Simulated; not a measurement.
# Ni10Sb4, r2SCAN +U: a self-consistent calculation at fixed positions

Program: an electronic-structure code (development build), plane waves with its own PAW datasets. The cell is a slab in vacuum. It was generated, and needn't be a real material.

## Input

Lengths are in Å, energies in eV and positions fractional. Keys for the starting density, mixing and convergence are left out.

```yaml
crystal:
  lattice:
    - [5.539864, 0.0, 0.0]
    - [2.435519, -6.758085, 0.0]
    - [0.0, 0.0, 17.275523]
  atoms:
    - { symbol: Ni, position: [0.43726, 0.519935, 0.050678] }
    - { symbol: Ni, position: [0.178111, 0.167, 0.15925] }
    - { symbol: Sb, position: [0.822529, 0.51406, 0.152028] }
    - { symbol: Sb, position: [0.390155, 0.182855, 0.038417] }
    - { symbol: Sb, position: [0.382508, 0.254749, 0.283587] }
    - { symbol: Sb, position: [0.121407, 0.898094, 0.225205] }
    - { symbol: Ni, position: [0.982946, 0.493577, 0.038488] }
    - { symbol: Ni, position: [0.676572, 0.219413, 0.173791] }
    - { symbol: Ni, position: [0.876599, 0.286672, 0.287012] }
    - { symbol: Ni, position: [0.488344, 0.957271, 0.230104] }
    - { symbol: Ni, position: [0.859711, 0.854884, 0.086666] }
    - { symbol: Ni, position: [0.22629, 0.582881, 0.1393] }
    - { symbol: Ni, position: [0.95308, 0.135477, 0.032663] }
    - { symbol: Ni, position: [0.328523, 0.858169, 0.098353] }
kpoints:
  mp_grid: { grid: [4, 3, 1], shift: [0.5, 0.0, 0.0] }
magnetization:
  spin_polarized: false
scf:
  occupations: { method: fermi_dirac }
  lower_state_search: "off"
hamiltonian:
  pseudopotentials: { kind: paw }
  xc: r2scan
  hubbard:
    projectors: all-electron-ortho-atomic
    sites: [{ species: Ni, l: d, u_eff: 4.67 }]
basis:
  ecutwfc: 500
```

## Result

- Free energy: -84418.9312 eV per cell, -6029.9237 eV per atom (its zero depends on the PAW datasets)
- Energy extrapolated to zero smearing: -84418.7991 eV per cell
- Valence electrons: 240
- k-points at the start of the run: 6
- Spin: not polarised

Electrons near each atom are the smooth valence density's integral over a sphere (radii in Å: Ni 1.38, Sb 1.40). The spheres may overlap, only waves up to 11 Å⁻¹ are summed, and the values aren't ionic charges.

| Atom | Electrons |
|---|---|
| Ni 1 | 18.16 |
| Ni 2 | 18.29 |
| Sb 3 | 13.39 |
| Sb 4 | 13.19 |
| Sb 5 | 13.25 |
| Sb 6 | 13.31 |
| Ni 7 | 17.96 |
| Ni 8 | 17.75 |
| Ni 9 | 17.40 |
| Ni 10 | 18.17 |
| Ni 11 | 17.48 |
| Ni 12 | 18.46 |
| Ni 13 | 17.48 |
| Ni 14 | 17.85 |

Eigenvalues of the Hubbard occupation matrices (for one spin):

- Ni 1 3d: 0.82 0.89 0.94 0.95 0.96
- Ni 2 3d: 0.86 0.88 0.93 0.94 0.95
- Ni 7 3d: 0.84 0.91 0.93 0.95 0.96
- Ni 8 3d: 0.86 0.88 0.92 0.94 0.95
- Ni 9 3d: 0.82 0.92 0.93 0.95 0.97
- Ni 10 3d: 0.82 0.91 0.94 0.95 0.96
- Ni 11 3d: 0.87 0.89 0.91 0.94 0.96
- Ni 12 3d: 0.84 0.88 0.92 0.94 0.95
- Ni 13 3d: 0.86 0.90 0.93 0.94 0.96
- Ni 14 3d: 0.87 0.89 0.91 0.93 0.95

Long-wave Fourier components of the smooth valence density, as its integral over the cell times exp(-iG·r), in electrons:

| h k l | d, Å | Re | Im |
|---|---|---|---|
| 0 0 1 | 17.276 | 131 | -157 |
| 0 0 2 | 8.638 | -11.9 | -119 |
| 0 1 0 | 6.758 | 10.4 | -35.8 |
| 0 1 1 | 6.294 | -31.5 | -17.9 |
| 0 1 -1 | 6.294 | 21.7 | 14.4 |
| 0 0 3 | 5.758 | -13.9 | -37.1 |
| 0 1 2 | 5.323 | -12.1 | 16.5 |
| 0 1 -2 | 5.323 | -37.4 | 18.9 |
| 1 0 0 | 5.212 | 12.8 | -21.1 |
| 1 1 0 | 5.034 | 5.89 | -10.7 |
| 1 0 1 | 4.990 | 0.42 | -17.4 |
| 1 0 -1 | 4.990 | 27.2 | -13.7 |
| 1 1 1 | 4.833 | -5.55 | -2.10 |
| 1 1 -1 | 4.833 | 16.0 | 4.70 |

This state isn't known to be the ground state.
